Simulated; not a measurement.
# HgF2, a composed functional: a self-consistent calculation at fixed positions

Program: an electronic-structure code (development build), plane waves with its own PAW datasets. The cell matches entry 1010580 of the Crystallography Open Database, at 1.014 times its volume per atom.

## Input

Lengths are in Å, energies in eV and positions fractional. Keys for the starting density, mixing and convergence are left out.

```yaml
crystal:
  lattice:
    - [0.0, 2.783117, 2.783117]
    - [2.783117, 0.0, 2.783117]
    - [2.783117, 2.783117, 0.0]
  atoms:
    - { symbol: Hg, position: [0.0, 0.0, 0.0] }
    - { symbol: F, position: [0.25, 0.25, 0.25] }
    - { symbol: F, position: [0.75, 0.75, 0.75] }
kpoints:
  mp_grid: { grid: [6, 6, 6], shift: [0.0, 0.0, 0.0] }
magnetization:
  spin_polarized: false
scf:
  occupations: { method: fermi_dirac }
  lower_state_search: "off"
hamiltonian:
  pseudopotentials: { kind: paw }
  xc:
    exchange: { pbe: { weight: 1.0, kappa: 1.26, mu: 0.112 } }
    correlation: pbesol
basis:
  ecutwfc: 420
```

## Result

- Free energy: -15249.0237 eV per cell, -5083.0079 eV per atom (its zero depends on the PAW datasets)
- Energy extrapolated to zero smearing: -15249.0230 eV per cell
- Valence electrons: 34
- k-points at the start of the run: 16
- Spin: not polarised

Electrons near each atom are the smooth valence density's integral over a sphere (radii in Å: Hg 1.40, F 0.96). The spheres may overlap, only waves up to 11 Å⁻¹ are summed, and the values aren't ionic charges.

| Atom | Electrons |
|---|---|
| Hg 1 | 18.29 |
| F 2 | 6.63 |
| F 3 | 6.63 |

Long-wave Fourier components of the smooth valence density, as its integral over the cell times exp(-iG·r), in electrons:

| h k l | d, Å | Re | Im |
|---|---|---|---|
| 0 0 1 | 3.214 | 13.1 | 0.00 |
| 0 1 0 | 3.214 | 13.1 | 0.00 |
| 1 0 0 | 3.214 | 13.1 | 0.00 |
| 1 1 1 | 3.214 | 13.1 | 0.00 |
| 0 1 1 | 2.783 | 1.25 | 0.00 |
| 1 0 1 | 2.783 | 1.25 | 0.00 |
| 1 1 0 | 2.783 | 1.25 | 0.00 |
| 0 1 -1 | 1.968 | 15.4 | 0.00 |
| 1 0 -1 | 1.968 | 15.4 | 0.00 |
| 1 1 2 | 1.968 | 15.4 | 0.00 |
| 1 2 1 | 1.968 | 15.4 | 0.00 |
| 1 -1 0 | 1.968 | 15.4 | 0.00 |
| 2 1 1 | 1.968 | 15.4 | 0.00 |
| 0 1 2 | 1.678 | 5.71 | 0.00 |

This state isn't known to be the ground state.
